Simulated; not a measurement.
# ErAs, r2SCAN: a self-consistent calculation at fixed positions

Program: an electronic-structure code (development build), plane waves with its own PAW datasets. The cell is a known structure type with other elements put in, at an estimated volume. It was generated, and needn't be a real material.

## Input

Lengths are in Å, energies in eV and positions fractional. Keys for the starting density, mixing and convergence are left out.

```yaml
crystal:
  lattice:
    - [0.0, 2.839184, 2.839184]
    - [2.839184, 0.0, 2.839184]
    - [2.839184, 2.839184, 0.0]
  atoms:
    - { symbol: Er, position: [0.0, 0.0, 0.0] }
    - { symbol: As, position: [0.5, 0.5, 0.5] }
kpoints:
  mp_grid: { grid: [6, 6, 6], shift: [0.0, 0.0, 0.0] }
magnetization:
  spin_polarized: false
scf:
  occupations: { method: fermi_dirac }
  lower_state_search: standard
hamiltonian:
  pseudopotentials: { kind: paw }
  xc: r2scan
basis:
  ecutwfc: 500
```

## Result

- Free energy: -16964.2345 eV per cell, -8482.1173 eV per atom (its zero depends on the PAW datasets)
- Energy extrapolated to zero smearing: -16964.0526 eV per cell
- Valence electrons: 37
- k-points at the start of the run: 112 (the crystal's symmetry wasn't imposed)
- Spin: not polarised

Electrons near each atom are the smooth valence density's integral over a sphere (radii in Å: Er 1.40, As 1.40). The spheres may overlap, only waves up to 11 Å⁻¹ are summed, and the values aren't ionic charges.

| Atom | Electrons |
|---|---|
| Er 1 | 19.99 |
| As 2 | 14.30 |

Long-wave Fourier components of the smooth valence density, as its integral over the cell times exp(-iG·r), in electrons:

| h k l | d, Å | Re | Im |
|---|---|---|---|
| 0 0 1 | 3.278 | 4.56 | 0.00 |
| 0 1 0 | 3.278 | 4.56 | 0.00 |
| 1 0 0 | 3.278 | 4.56 | 0.00 |
| 1 1 1 | 3.278 | 4.56 | 0.00 |
| 0 1 1 | 2.839 | 23.7 | 0.00 |
| 1 0 1 | 2.839 | 23.7 | 0.00 |
| 1 1 0 | 2.839 | 23.7 | 0.00 |
| 1 2 1 | 2.008 | 17.4 | 0.00 |
| 2 1 1 | 2.008 | 17.4 | 0.00 |
| 0 1 -1 | 2.008 | 17.4 | 0.00 |
| 1 0 -1 | 2.008 | 17.4 | 0.00 |
| 1 1 2 | 2.008 | 17.4 | 0.00 |
| 1 -1 0 | 2.008 | 17.4 | 0.00 |
| 0 1 2 | 1.712 | 2.40 | 0.00 |

This state isn't known to be the ground state.
